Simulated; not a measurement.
# O2HgCs2, r2SCAN: a self-consistent calculation at fixed positions

Program: an electronic-structure code (development build), plane waves with its own PAW datasets. The cell is strained, with displaced atoms. It was generated, and needn't be a real material.

## Input

Lengths are in Å, energies in eV and positions fractional. Keys for the starting density, mixing and convergence are left out.

```yaml
crystal:
  lattice:
    - [-0.036679, 4.426705, 0.006198]
    - [4.340864, -0.036679, 0.002269]
    - [2.148308, 2.184676, -7.30778]
  atoms:
    - { symbol: O, position: [0.124506, 0.150775, 0.719142] }
    - { symbol: O, position: [0.870964, 0.862, 0.274609] }
    - { symbol: Hg, position: [0.00383, 0.011291, 0.001735] }
    - { symbol: Cs, position: [0.344335, 0.336728, 0.298495] }
    - { symbol: Cs, position: [0.65054, 0.666337, 0.676196] }
kpoints:
  mp_grid: { grid: [4, 4, 3], shift: [0.0, 0.0, 0.5] }
magnetization:
  spin_polarized: false
scf:
  occupations: { method: gaussian, width: 0.0216 }
  lower_state_search: "off"
hamiltonian:
  pseudopotentials: { kind: paw }
  xc: r2scan
basis:
  ecutwfc: 500
```

## Result

- Free energy: -26337.2316 eV per cell, -5267.4463 eV per atom (its zero depends on the PAW datasets)
- Energy extrapolated to zero smearing: -26337.2316 eV per cell
- Valence electrons: 50
- k-points at the start of the run: 26
- Spin: not polarised

Electrons near each atom are the smooth valence density's integral over a sphere (radii in Å: O 0.95, Hg 1.40, Cs 1.40). The spheres may overlap, only waves up to 11 Å⁻¹ are summed, and the values aren't ionic charges.

| Atom | Electrons |
|---|---|
| O 1 | 5.54 |
| O 2 | 5.58 |
| Hg 3 | 18.76 |
| Cs 4 | 6.70 |
| Cs 5 | 6.70 |

Long-wave Fourier components of the smooth valence density, as the integral over the cell of the density times exp(-iG·r), in electrons:

| h k l | d, Å | Re | Im |
|---|---|---|---|
| 0 0 1 | 7.312 | 10.7 | -0.64 |
| 1 0 0 | 4.240 | 17.3 | -0.35 |
| 1 0 1 | 4.233 | 16.4 | -0.85 |
| 0 1 0 | 4.162 | 16.9 | -1.30 |
| 0 1 1 | 4.160 | 16.6 | -1.82 |
| 0 0 2 | 3.656 | -1.49 | -1.66 |
| 1 0 -1 | 3.281 | 12.3 | -0.58 |
| 1 0 2 | 3.272 | 11.4 | 0.13 |
| 0 1 -1 | 3.243 | 11.6 | -0.92 |
| 0 1 2 | 3.240 | 11.7 | -0.23 |
| 1 -1 0 | 3.125 | 28.5 | 1.27 |
| 1 1 1 | 3.073 | 28.1 | -0.87 |
| 1 -1 -1 | 2.875 | 9.76 | 0.78 |
| 1 -1 1 | 2.873 | 7.13 | -0.02 |

This state isn't known to be the ground state.
